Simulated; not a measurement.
# O2Rb2Hg, a composed functional: a self-consistent calculation at fixed positions

Program: an electronic-structure code (development build), plane waves with its own PAW datasets. The cell is a known structure type with other elements put in, at an estimated volume, with no exact symmetry. It was generated, and needn't be a real material.

## Input

Lengths are in Å, energies in eV and positions fractional. Keys for the starting density, mixing and convergence are left out.

```yaml
crystal:
  lattice:
    - [-0.09288105, 4.00800674, 0.11702176]
    - [4.03141513, -0.09288105, 0.01822868]
    - [1.93795161, 1.7565291, -7.12126697]
  atoms:
    - { symbol: O, position: [0.128398, 0.156304, 0.72695] }
    - { symbol: O, position: [0.846517, 0.858451, 0.276143] }
    - { symbol: Rb, position: [0.333883, 0.324196, 0.328381] }
    - { symbol: Rb, position: [0.66062, 0.646739, 0.681059] }
    - { symbol: Hg, position: [0.990062, 0.986463, 0.00318] }
kpoints:
  mp_grid: { grid: [5, 5, 3], shift: [0.0, 0.5, 0.0] }
magnetization:
  spin_polarized: false
scf:
  occupations: { method: fermi_dirac, width: 0.0725 }
  lower_state_search: "off"
hamiltonian:
  pseudopotentials: { kind: paw }
  xc:
    exchange: { pbe: { weight: 1.0, kappa: 0.507, mu: 0.1191 } }
    correlation: lyp
basis:
  ecutwfc: 420
```

## Result

- Free energy: -21152.3288 eV per cell, -4230.4658 eV per atom (its zero depends on the PAW datasets)
- Energy extrapolated to zero smearing: -21152.3288 eV per cell
- Valence electrons: 50
- k-points at the start of the run: 38
- Spin: not polarised

Electrons near each atom are the smooth valence density's integral over a sphere (radii in Å: O 0.95, Rb 1.40, Hg 1.40). The spheres may overlap, only waves up to 11 Å⁻¹ are summed, and the values aren't ionic charges.

| Atom | Electrons |
|---|---|
| O 1 | 5.56 |
| O 2 | 5.57 |
| Rb 3 | 7.49 |
| Rb 4 | 7.49 |
| Hg 5 | 18.85 |

Long-wave Fourier components of the smooth valence density, as the integral over the cell of the density times exp(-iG·r), in electrons:

| h k l | d, Å | Re | Im |
|---|---|---|---|
| 0 0 1 | 7.180 | 9.50 | -0.14 |
| 1 0 0 | 3.912 | 15.7 | 1.34 |
| 0 1 0 | 3.889 | 15.2 | 0.45 |
| 0 1 1 | 3.867 | 16.3 | 0.21 |
| 1 0 1 | 3.797 | 15.7 | 1.17 |
| 0 0 2 | 3.590 | -1.80 | -0.01 |
| 1 0 -1 | 3.160 | 13.7 | 0.77 |
| 0 1 -1 | 3.099 | 13.1 | 2.68 |
| 0 1 2 | 3.066 | 13.8 | 1.33 |
| 1 0 2 | 2.986 | 13.1 | -0.51 |
| 1 -1 0 | 2.907 | 28.7 | 0.23 |
| 1 1 1 | 2.774 | 27.3 | 2.25 |
| 1 -1 -1 | 2.727 | 7.15 | 0.00 |
| 1 -1 1 | 2.663 | 6.38 | -0.35 |

This state isn't known to be the ground state.
